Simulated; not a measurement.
# Sb2Cl6, LDA: a self-consistent calculation at fixed positions

Program: an electronic-structure code (development build), plane waves with its own PAW datasets. The cell is a known structure type with other elements put in, then strained and with its atoms displaced. It was generated, and needn't be a real material.

## Input

Lengths are in Å, energies in eV and positions fractional. Keys for the starting density, mixing and convergence are left out.

```yaml
crystal:
  lattice:
    - [2.988245, 4.5534, -0.095626]
    - [2.974778, -4.544464, -0.078283]
    - [0.255067, 0.016878, -8.731027]
  atoms:
    - { symbol: Sb, position: [0.282418, 0.8269, 0.714027] }
    - { symbol: Sb, position: [0.767905, 0.225842, 0.230242] }
    - { symbol: Cl, position: [0.561008, 0.679822, 0.753615] }
    - { symbol: Cl, position: [0.682263, 0.617413, 0.271375] }
    - { symbol: Cl, position: [0.023338, 0.501702, 0.9252] }
    - { symbol: Cl, position: [0.967745, 0.388072, 0.597812] }
    - { symbol: Cl, position: [0.431501, 0.064441, 0.054802] }
    - { symbol: Cl, position: [0.430937, 0.049102, 0.433156] }
kpoints:
  mp_grid: { grid: [4, 4, 2], shift: [0.5, 0.0, 0.5] }
magnetization:
  spin_polarized: false
scf:
  occupations: { method: fermi_dirac }
  lower_state_search: "off"
hamiltonian:
  pseudopotentials: { kind: paw }
  xc: lda
basis:
  ecutwfc: 420
```

## Result

- Free energy: -18940.1796 eV per cell, -2367.5224 eV per atom (its zero depends on the PAW datasets)
- Energy extrapolated to zero smearing: -18940.1796 eV per cell
- Valence electrons: 72
- k-points at the start of the run: 16
- Spin: not polarised

Electrons near each atom are the smooth valence density's integral over a sphere (radii in Å: Sb 1.40, Cl 1.28). The spheres may overlap, only waves up to 11 Å⁻¹ are summed, and the values aren't ionic charges.

| Atom | Electrons |
|---|---|
| Sb 1 | 13.35 |
| Sb 2 | 13.02 |
| Cl 3 | 6.46 |
| Cl 4 | 6.19 |
| Cl 5 | 6.20 |
| Cl 6 | 6.14 |
| Cl 7 | 6.20 |
| Cl 8 | 6.24 |

Long-wave Fourier components of the smooth valence density, as the integral over the cell of the density times exp(-iG·r), in electrons:

| h k l | d, Å | Re | Im |
|---|---|---|---|
| 0 0 1 | 8.720 | -1.41 | 1.65 |
| 1 0 0 | 4.989 | -7.38 | 2.83 |
| 0 1 0 | 4.976 | 1.28 | 0.08 |
| 1 -1 0 | 4.549 | -30.2 | -2.85 |
| 1 0 1 | 4.429 | 23.6 | 4.29 |
| 0 1 1 | 4.412 | -22.9 | -4.76 |
| 0 0 2 | 4.360 | -18.6 | -6.15 |
| 1 0 -1 | 4.239 | -20.9 | -0.83 |
| 0 1 -1 | 4.238 | 18.8 | 1.42 |
| 1 -1 1 | 4.039 | -3.80 | -3.08 |
| 1 -1 -1 | 4.027 | 3.55 | 2.44 |
| 1 0 2 | 3.369 | 2.95 | -9.04 |
| 0 1 2 | 3.358 | -1.07 | -10.6 |
| 0 1 -2 | 3.206 | 2.73 | -4.12 |

This state isn't known to be the ground state.
